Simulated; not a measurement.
# Cl6Na2Y2, PBE: a self-consistent calculation at fixed positions

Program: an electronic-structure code (development build), plane waves with its own PAW datasets. The cell is a known structure type with other elements put in, at an estimated volume. It was generated, and needn't be a real material.

## Input

Lengths are in Å, energies in eV and positions fractional. Keys for the starting density, mixing and convergence are left out.

```yaml
crystal:
  lattice:
    - [3.829511, 0.0, 0.0]
    - [1.914756, -6.364232, 0.0]
    - [0.0, 0.0, -9.366587]
  atoms:
    - { symbol: Cl, position: [0.9251, 0.1498, 0.75] }
    - { symbol: Cl, position: [0.0749, 0.8502, 0.25] }
    - { symbol: Cl, position: [0.6245, 0.751, 0.9431] }
    - { symbol: Cl, position: [0.3755, 0.249, 0.4431] }
    - { symbol: Cl, position: [0.3755, 0.249, 0.0569] }
    - { symbol: Cl, position: [0.6245, 0.751, 0.5569] }
    - { symbol: Na, position: [0.2558, 0.4884, 0.75] }
    - { symbol: Na, position: [0.7442, 0.5116, 0.25] }
    - { symbol: "Y", position: [0.0, 0.0, 0.0] }
    - { symbol: "Y", position: [0.0, 0.0, 0.5] }
kpoints:
  mp_grid: { grid: [5, 3, 2], shift: [0.0, 0.0, 0.0] }
magnetization:
  spin_polarized: false
scf:
  occupations: { method: cold, width: 0.1671 }
  lower_state_search: "off"
hamiltonian:
  pseudopotentials: { kind: paw }
  xc: pbe
basis:
  ecutwfc: 420
```

## Result

- Free energy: -17163.5139 eV per cell, -1716.3514 eV per atom (its zero depends on the PAW datasets)
- Energy extrapolated to zero smearing: -17163.4986 eV per cell
- Valence electrons: 82
- k-points at the start of the run: 16
- Spin: not polarised

Electrons near each atom are the smooth valence density's integral over a sphere (radii in Å: Cl 1.28, Na 1.40, Y 1.40). The spheres may overlap, only waves up to 11 Å⁻¹ are summed, and the values aren't ionic charges.

| Atom | Electrons |
|---|---|
| Cl 1 | 6.36 |
| Cl 2 | 6.36 |
| Cl 3 | 6.34 |
| Cl 4 | 6.34 |
| Cl 5 | 6.34 |
| Cl 6 | 6.34 |
| Na 7 | 8.16 |
| Na 8 | 8.16 |
| Y 9 | 9.22 |
| Y 10 | 9.22 |

Long-wave Fourier components of the smooth valence density, as its integral over the cell times exp(-iG·r), in electrons:

| h k l | d, Å | Re | Im |
|---|---|---|---|
| 0 1 0 | 6.364 | 9.05 | 0.00 |
| 0 1 1 | 5.264 | 2.32 | 0.00 |
| 0 1 -1 | 5.264 | -2.32 | 0.00 |
| 0 0 2 | 4.683 | 5.72 | 0.00 |
| 0 1 2 | 3.772 | 22.2 | 0.00 |
| 0 1 -2 | 3.772 | 22.2 | 0.00 |
| 1 1 0 | 3.667 | 7.77 | 0.00 |
| 1 0 0 | 3.667 | 7.77 | 0.00 |
| 1 0 1 | 3.415 | 6.04 | 0.00 |
| 1 0 -1 | 3.415 | -6.04 | 0.00 |
| 1 1 1 | 3.415 | -6.04 | 0.00 |
| 1 1 -1 | 3.415 | 6.04 | 0.00 |
| 0 2 0 | 3.182 | 6.90 | 0.00 |
| 0 2 1 | 3.013 | 4.65 | 0.00 |

This state isn't known to be the ground state.
